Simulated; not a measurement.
# V2Hf2As2, r2SCAN: a self-consistent calculation at fixed positions

Program: an electronic-structure code (development build), plane waves with its own PAW datasets. The cell is a known structure type with other elements put in, at an estimated volume. It was generated, and needn't be a real material.

## Input

Lengths are in Å, energies in eV and positions fractional. Keys for the starting density, mixing and convergence are left out.

```yaml
crystal:
  lattice:
    - [3.879957, 0.0, 0.0]
    - [0.0, 3.879957, 0.0]
    - [0.0, 0.0, 7.573004]
  atoms:
    - { symbol: V, position: [0.0, 0.0, 0.0] }
    - { symbol: V, position: [0.5, 0.5, 0.0] }
    - { symbol: Hf, position: [0.5, 0.0, 0.64] }
    - { symbol: Hf, position: [0.0, 0.5, 0.36] }
    - { symbol: As, position: [0.5, 0.0, 0.255] }
    - { symbol: As, position: [0.0, 0.5, 0.745] }
kpoints:
  mp_grid: { grid: [5, 5, 3], shift: [0.0, 0.0, 0.5] }
magnetization:
  spin_polarized: false
scf:
  occupations: { method: fermi_dirac }
  lower_state_search: "off"
hamiltonian:
  pseudopotentials: { kind: paw }
  xc: r2scan
basis:
  ecutwfc: 500
```

## Result

- Free energy: -47033.3775 eV per cell, -7838.8963 eV per atom (its zero depends on the PAW datasets)
- Energy extrapolated to zero smearing: -47033.3158 eV per cell
- Valence electrons: 108
- k-points at the start of the run: 12
- Spin: not polarised

Electrons near each atom are the smooth valence density's integral over a sphere (radii in Å: V 1.40, Hf 1.40, As 1.40). The spheres may overlap, only waves up to 11 Å⁻¹ are summed, and the values aren't ionic charges.

| Atom | Electrons |
|---|---|
| V 1 | 12.07 |
| V 2 | 12.07 |
| Hf 3 | 23.79 |
| Hf 4 | 23.79 |
| As 5 | 14.31 |
| As 6 | 14.31 |

Long-wave Fourier components of the smooth valence density, as its integral over the cell times exp(-iG·r), in electrons:

| h k l | d, Å | Re | Im |
|---|---|---|---|
| 0 0 1 | 7.573 | -7.61 | 0.00 |
| 0 0 2 | 3.787 | -10.9 | 0.00 |
| 0 1 1 | 3.453 | 0.00 | 7.21 |
| 0 1 -1 | 3.453 | 0.00 | -7.21 |
| 1 0 1 | 3.453 | 0.00 | -7.21 |
| 1 0 -1 | 3.453 | 0.00 | 7.21 |
| 1 1 0 | 2.744 | -36.0 | 0.00 |
| 1 -1 0 | 2.744 | -36.0 | 0.00 |
| 0 1 2 | 2.710 | 0.00 | -30.4 |
| 0 1 -2 | 2.710 | 0.00 | 30.4 |
| 1 0 2 | 2.710 | 0.00 | 30.4 |
| 1 0 -2 | 2.710 | 0.00 | -30.4 |
| 1 1 1 | 2.579 | 34.9 | 0.00 |
| 1 1 -1 | 2.579 | 34.9 | 0.00 |

This state isn't known to be the ground state.
